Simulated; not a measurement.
# Ni4W, revPBE +U: a self-consistent calculation at fixed positions

Program: an electronic-structure code (development build), plane waves with its own PAW datasets. The cell is strained, with displaced atoms. It was generated, and needn't be a real material.

## Input

Lengths are in Å, energies in eV and positions fractional. Keys for the starting density, mixing and convergence are left out.

```yaml
crystal:
  lattice:
    - [-0.001816, -0.000949, 3.593685]
    - [2.90484, -2.902973, 1.796143]
    - [2.901949, 2.898265, -1.799072]
  atoms:
    - { symbol: Ni, position: [0.371897, 0.770641, 0.615369], spin: 2, spin_axis: [0.70344, 0.70269, 0.10676] }
    - { symbol: Ni, position: [0.190075, 0.436285, 0.841133], spin: 2, spin_axis: [-0.5043, -0.50356, 0.7015] }
    - { symbol: Ni, position: [0.597914, 0.145991, 0.392672], spin: 2, spin_axis: [0.70344, 0.70269, 0.10676] }
    - { symbol: Ni, position: [0.761531, 0.561578, 0.072202], spin: 2, spin_axis: [-0.5043, -0.50356, 0.7015] }
    - { symbol: W, position: [0.983325, 0.989723, 0.967379], spin: 1, spin_axis: [0.70344, 0.70269, 0.10676] }
kpoints:
  mp_grid: { grid: [6, 5, 5], shift: [0.0, 0.0, 0.5] }
magnetization:
  noncollinear: true
  spin_orbit: false
scf:
  occupations: { method: gaussian, width: 0.0743 }
hamiltonian:
  pseudopotentials: { kind: paw }
  xc: revpbe
  hubbard:
    projectors: all-electron-ortho-atomic
    sites:
      - { species: Ni, l: d, u_eff: 4.59 }
      - { species: W, l: d, u_eff: 1.03 }
basis:
  ecutwfc: 420
```

## Result

- Free energy: -33754.5273 eV per cell, -6750.9055 eV per atom (its zero depends on the PAW datasets)
- Energy extrapolated to zero smearing: -33754.5237 eV per cell
- Valence electrons: 86
- k-points at the start of the run: 150
- Spin: spinor wavefunctions, with every site's spin moment under 0.01 μB

Electrons near each atom are the smooth valence density's integral over a sphere (radii in Å: Ni 1.38, W 1.40). The spheres may overlap, only waves up to 11 Å⁻¹ are summed, and the values aren't ionic charges.

| Atom | Electrons |
|---|---|
| Ni 1 | 18.24 |
| Ni 2 | 18.52 |
| Ni 3 | 17.84 |
| Ni 4 | 18.70 |
| W 5 | 12.67 |

Eigenvalues of the Hubbard occupation matrices (spin and orbital together):

- Ni 1 3d: 0.86 0.86 0.88 0.88 0.89 0.89 0.90 0.90 0.94 0.94
- Ni 2 3d: 0.87 0.87 0.88 0.88 0.89 0.89 0.90 0.90 0.94 0.94
- Ni 3 3d: 0.87 0.87 0.88 0.88 0.89 0.89 0.91 0.91 0.94 0.94
- Ni 4 3d: 0.86 0.86 0.88 0.88 0.89 0.89 0.92 0.92 0.94 0.94
- W 5 5d: 0.44 0.44 0.47 0.47 0.51 0.51 0.53 0.53 0.56 0.56

Long-wave Fourier components of the smooth valence density, as the integral over the cell of the density times exp(-iG·r), in electrons:

| h k l | d, Å | Re | Im |
|---|---|---|---|
| 0 1 0 | 4.107 | -7.47 | 3.49 |
| 0 0 1 | 4.100 | 8.07 | 8.77 |
| 1 0 -1 | 3.057 | -1.42 | 1.35 |
| 1 1 -1 | 3.056 | -11.4 | -9.39 |
| 1 1 0 | 3.054 | -0.40 | 1.75 |
| 1 0 0 | 3.054 | -7.39 | -0.28 |
| 0 1 1 | 2.903 | -27.9 | -6.94 |
| 0 1 -1 | 2.900 | -9.84 | 8.02 |
| 1 -1 -1 | 2.106 | 42.3 | -5.85 |
| 1 0 -2 | 2.105 | -3.75 | 8.23 |
| 1 2 0 | 2.105 | 40.2 | 16.7 |
| 1 2 -1 | 2.104 | -3.77 | -11.2 |
| 1 -1 0 | 2.104 | -11.4 | 3.96 |
| 1 1 -2 | 2.104 | 39.0 | 1.49 |

This state isn't known to be the ground state.
